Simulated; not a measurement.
# Ag2C, r2SCAN: a self-consistent calculation at fixed positions

Program: an electronic-structure code (development build), plane waves with its own PAW datasets. The cell is a known structure type with other elements put in, at an estimated volume. It was generated, and needn't be a real material.

## Input

Lengths are in Å, energies in eV and positions fractional. Keys for the starting density, mixing and convergence are left out.

```yaml
crystal:
  lattice:
    - [0.0, 2.700735, 2.700735]
    - [2.700735, 0.0, 2.700735]
    - [2.700735, 2.700735, 0.0]
  atoms:
    - { symbol: Ag, position: [0.25, 0.25, 0.25] }
    - { symbol: Ag, position: [0.75, 0.75, 0.75] }
    - { symbol: C, position: [0.0, 0.0, 0.0] }
kpoints:
  mp_grid: { grid: [6, 6, 6], shift: [0.0, 0.0, 0.0] }
magnetization:
  spin_polarized: false
scf:
  occupations: { method: fermi_dirac }
  lower_state_search: "off"
hamiltonian:
  pseudopotentials: { kind: paw }
  xc: r2scan
basis:
  ecutwfc: 500
```

## Result

- Free energy: -15454.7804 eV per cell, -5151.5935 eV per atom (its zero depends on the PAW datasets)
- Energy extrapolated to zero smearing: -15454.7500 eV per cell
- Valence electrons: 42
- k-points at the start of the run: 16
- Spin: not polarised

Electrons near each atom are the smooth valence density's integral over a sphere (radii in Å: Ag 1.40, C 1.06). The spheres may overlap, only waves up to 11 Å⁻¹ are summed, and the values aren't ionic charges.

| Atom | Electrons |
|---|---|
| Ag 1 | 18.37 |
| Ag 2 | 18.37 |
| C 3 | 3.54 |

Long-wave Fourier components of the smooth valence density, as its integral over the cell times exp(-iG·r), in electrons:

| h k l | d, Å | Re | Im |
|---|---|---|---|
| 0 0 1 | 3.119 | 2.40 | 0.00 |
| 0 1 0 | 3.119 | 2.40 | 0.00 |
| 1 0 0 | 3.119 | 2.40 | 0.00 |
| 1 1 1 | 3.119 | 2.40 | 0.00 |
| 0 1 1 | 2.701 | -21.2 | 0.00 |
| 1 0 1 | 2.701 | -21.2 | 0.00 |
| 1 1 0 | 2.701 | -21.2 | 0.00 |
| 0 1 -1 | 1.910 | 16.6 | 0.00 |
| 1 0 -1 | 1.910 | 16.6 | 0.00 |
| 1 1 2 | 1.910 | 16.6 | 0.00 |
| 1 2 1 | 1.910 | 16.6 | 0.00 |
| 1 -1 0 | 1.910 | 16.6 | 0.00 |
| 2 1 1 | 1.910 | 16.6 | 0.00 |
| 0 1 2 | 1.629 | 0.54 | 0.00 |

This state isn't known to be the ground state.
